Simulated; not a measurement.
# Cs3GaF6, PBE: a self-consistent calculation at fixed positions

Program: an electronic-structure code (development build), plane waves with its own PAW datasets. The cell is strained, with displaced atoms. It was generated, and needn't be a real material.

## Input

Lengths are in Å, energies in eV and positions fractional. Keys for the starting density, mixing and convergence are left out.

```yaml
crystal:
  lattice:
    - [0.016381, 4.581304, 4.383891]
    - [4.933382, -0.311735, 4.712006]
    - [4.692445, 4.668482, -0.070797]
  atoms:
    - { symbol: Cs, position: [0.788402, 0.743239, 0.752815] }
    - { symbol: Cs, position: [0.238676, 0.239158, 0.237885] }
    - { symbol: Cs, position: [0.021488, 0.989402, 0.002049] }
    - { symbol: Ga, position: [0.516614, 0.461795, 0.508189] }
    - { symbol: F, position: [0.290348, 0.70012, 0.710708] }
    - { symbol: F, position: [0.704215, 0.282096, 0.672991] }
    - { symbol: F, position: [0.688718, 0.27604, 0.310054] }
    - { symbol: F, position: [0.270538, 0.732285, 0.291538] }
    - { symbol: F, position: [0.678618, 0.724953, 0.30093] }
    - { symbol: F, position: [0.283617, 0.299386, 0.684515] }
kpoints:
  mp_grid: { grid: [4, 3, 4], shift: [0.0, 0.5, 0.0] }
magnetization:
  spin_polarized: false
scf:
  occupations: { method: fermi_dirac, width: 0.0447 }
  lower_state_search: "off"
hamiltonian:
  pseudopotentials: { kind: paw }
  xc: pbe
basis:
  ecutwfc: 420
```

## Result

- Free energy: -25655.1437 eV per cell, -2565.5144 eV per atom (its zero depends on the PAW datasets)
- Energy extrapolated to zero smearing: -25655.1437 eV per cell
- Valence electrons: 82
- k-points at the start of the run: 26
- Spin: not polarised

Electrons near each atom are the smooth valence density's integral over a sphere (radii in Å: Cs 1.40, Ga 1.40, F 0.96). The spheres may overlap, only waves up to 11 Å⁻¹ are summed, and the values aren't ionic charges.

| Atom | Electrons |
|---|---|
| Cs 1 | 6.69 |
| Cs 2 | 6.68 |
| Cs 3 | 6.76 |
| Ga 4 | 13.48 |
| F 5 | 6.68 |
| F 6 | 6.81 |
| F 7 | 6.73 |
| F 8 | 6.67 |
| F 9 | 6.68 |
| F 10 | 6.75 |

Long-wave Fourier components of the smooth valence density, as its integral over the cell times exp(-iG·r), in electrons:

| h k l | d, Å | Re | Im |
|---|---|---|---|
| 0 1 0 | 5.790 | -12.7 | -1.95 |
| 0 0 1 | 5.416 | -17.9 | -0.04 |
| 1 1 1 | 5.304 | -18.5 | -2.67 |
| 1 0 0 | 5.269 | -14.2 | -0.91 |
| 0 1 1 | 4.796 | 19.5 | 1.66 |
| 1 0 1 | 4.764 | 20.4 | -1.77 |
| 1 1 0 | 4.566 | 20.0 | 3.13 |
| 1 -1 0 | 3.456 | 10.8 | -4.00 |
| 0 1 -1 | 3.443 | 12.5 | 7.64 |
| 1 2 1 | 3.396 | 10.2 | 2.77 |
| 1 1 2 | 3.309 | 13.4 | -0.46 |
| 1 0 -1 | 3.224 | 12.8 | -3.89 |
| 2 1 1 | 3.168 | 11.3 | -3.88 |
| 1 -1 1 | 2.985 | -2.46 | 3.97 |

This state isn't known to be the ground state.
